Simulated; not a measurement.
# NiV2Se3, r2SCAN: a self-consistent calculation at fixed positions

Program: an electronic-structure code (development build), plane waves with its own PAW datasets. The cell is a crystal's, with a point defect. It was generated, and needn't be a real material.

## Input

Lengths are in Å, energies in eV and positions fractional. Keys for the starting density, mixing and convergence are left out.

```yaml
crystal:
  lattice:
    - [0.10947, 3.296435, 0.011007]
    - [6.355328, -1.442161, -0.001822]
    - [2.740727, 0.070646, -5.279135]
  atoms:
    - { symbol: Ni, position: [0.981378, 0.021762, 0.99917], spin: 2.0 }
    - { symbol: V, position: [0.716502, 0.492405, 0.302682], spin: -2.0 }
    - { symbol: V, position: [0.226222, 0.511101, 0.713878], spin: -2.0 }
    - { symbol: Se, position: [0.641191, 0.263179, 0.038656] }
    - { symbol: Se, position: [0.376262, 0.751031, 0.955073] }
    - { symbol: Se, position: [0.105784, 0.232394, 0.556168] }
kpoints:
  mp_grid: { grid: [6, 3, 4], shift: [0.5, 0.0, 0.0] }
magnetization:
  spin_polarized: true
scf:
  occupations: { method: methfessel_paxton, width: 0.0216 }
hamiltonian:
  pseudopotentials: { kind: paw }
  xc: r2scan
total_charge: 1
basis:
  ecutwfc: 500
```

## Result

- Free energy: -28127.1702 eV per cell, -4687.8617 eV per atom (its zero depends on the PAW datasets)
- Energy extrapolated to zero smearing: -28127.1702 eV per cell
- Valence electrons: 91
- k-points at the start of the run: 36
- Spin: collinear
- Total spin moment of the cell: about -3.0 μB

Electrons near each atom are the smooth valence density's integral over a sphere (radii in Å: Ni 1.38, V 1.40, Se 1.40). The spheres may overlap, only waves up to 11 Å⁻¹ are summed, and the values aren't ionic charges. The spin moments are the program's own, from other spheres that don't overlap.

| Atom | Electrons | Spin moment, μB |
|---|---|---|
| Ni 1 | 17.77 | 0.84 |
| V 2 | 12.23 | -1.50 |
| V 3 | 12.05 | -1.79 |
| Se 4 | 15.32 | 0.11 |
| Se 5 | 15.17 | 0.12 |
| Se 6 | 15.34 | 0.11 |

Long-wave Fourier components of the smooth valence density, as its integral over the cell times exp(-iG·r), in electrons:

| h k l | d, Å | Re | Im |
|---|---|---|---|
| 0 1 0 | 5.683 | -5.54 | -16.1 |
| 0 0 1 | 5.281 | 24.0 | 5.72 |
| 0 1 1 | 5.258 | 15.9 | 11.3 |
| 1 0 0 | 3.214 | 7.05 | -4.57 |
| 0 1 -1 | 3.203 | 19.4 | 8.24 |
| 0 2 1 | 3.188 | 0.48 | -3.66 |
| 1 -1 0 | 3.111 | 4.82 | 11.5 |
| 0 1 2 | 2.973 | 10.2 | -12.3 |
| 1 0 1 | 2.910 | 13.5 | 13.1 |
| 1 -1 -1 | 2.850 | 12.8 | -2.29 |
| 0 2 0 | 2.841 | -2.43 | -4.12 |
| 1 1 1 | 2.646 | 24.0 | 2.66 |
| 0 0 2 | 2.640 | 24.8 | -4.20 |
| 0 2 2 | 2.629 | -26.2 | 3.84 |

This state isn't known to be the ground state.
